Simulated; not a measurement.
# Cu4BSi2S7, PBE: a self-consistent calculation at fixed positions

Program: an electronic-structure code (development build), plane waves with its own PAW datasets. The cell is a known structure type with other elements put in, at an estimated volume. It was generated, and needn't be a real material.

## Input

Lengths are in Å, energies in eV and positions fractional. Keys for the starting density, mixing and convergence are left out.

```yaml
crystal:
  lattice:
    - [0.0, 5.281307, 0.0]
    - [5.741048, -2.640654, 0.0]
    - [1.230476, 0.0, -8.022477]
  atoms:
    - { symbol: Cu, position: [0.716, 0.42, 0.8605] }
    - { symbol: Cu, position: [0.296, 0.58, 0.1395] }
    - { symbol: B, position: [0.0, 0.0, 0.0] }
    - { symbol: Cu, position: [0.1599, 0.2818, 0.564] }
    - { symbol: Cu, position: [0.8781, 0.7182, 0.436] }
    - { symbol: Si, position: [0.4205, 0.851, 0.7157] }
    - { symbol: Si, position: [0.5695, 0.149, 0.2843] }
    - { symbol: S, position: [0.0621, 0.5722, 0.6503] }
    - { symbol: S, position: [0.4899, 0.4278, 0.3497] }
    - { symbol: S, position: [0.3257, 0.1254, 0.7826] }
    - { symbol: S, position: [0.2003, 0.8746, 0.2174] }
    - { symbol: S, position: [0.605, 0.724, 0.9107] }
    - { symbol: S, position: [0.881, 0.276, 0.0893] }
    - { symbol: S, position: [0.721, 0.0, 0.5] }
kpoints:
  mp_grid: { grid: [4, 3, 3], shift: [0.0, 0.5, 0.0] }
magnetization:
  spin_polarized: false
scf:
  occupations: { method: cold, width: 0.0272 }
  lower_state_search: "off"
hamiltonian:
  pseudopotentials: { kind: paw }
  xc: pbe
basis:
  ecutwfc: 420
```

## Result

- Free energy: -34245.5235 eV per cell, -2446.1088 eV per atom (its zero depends on the PAW datasets)
- Energy extrapolated to zero smearing: -34245.5236 eV per cell
- Valence electrons: 129
- k-points at the start of the run: 19
- Spin: not polarised

Electrons near each atom are the smooth valence density's integral over a sphere (radii in Å: Cu 1.40, B 1.15, Si 1.40, S 1.32). The spheres may overlap, only waves up to 11 Å⁻¹ are summed, and the values aren't ionic charges.

| Atom | Electrons |
|---|---|
| Cu 1 | 18.77 |
| Cu 2 | 18.77 |
| B 3 | 2.25 |
| Cu 4 | 18.78 |
| Cu 5 | 18.78 |
| Si 6 | 4.11 |
| Si 7 | 4.11 |
| S 8 | 5.62 |
| S 9 | 5.62 |
| S 10 | 5.53 |
| S 11 | 5.53 |
| S 12 | 5.54 |
| S 13 | 5.54 |
| S 14 | 5.60 |

Long-wave Fourier components of the smooth valence density, as its integral over the cell times exp(-iG·r), in electrons:

| h k l | d, Å | Re | Im |
|---|---|---|---|
| 0 0 1 | 8.023 | -9.37 | 0.00 |
| 0 1 0 | 5.675 | -30.7 | 0.00 |
| 0 1 1 | 5.004 | 9.24 | 0.00 |
| 1 -1 0 | 4.788 | 8.80 | -2.48 |
| 1 0 0 | 4.788 | 8.80 | -2.48 |
| 0 1 -1 | 4.333 | -30.9 | 0.00 |
| 1 -1 -1 | 4.232 | -33.0 | 2.38 |
| 1 0 1 | 4.232 | -33.0 | 2.38 |
| 0 0 2 | 4.011 | 12.8 | 0.00 |
| 1 0 -1 | 4.000 | -9.03 | 2.67 |
| 1 -1 1 | 4.000 | -9.03 | 2.68 |
| 0 1 2 | 3.538 | -6.43 | 0.00 |
| 1 0 2 | 3.176 | -28.8 | 1.10 |
| 1 -1 -2 | 3.176 | -28.8 | 1.10 |

This state isn't known to be the ground state.
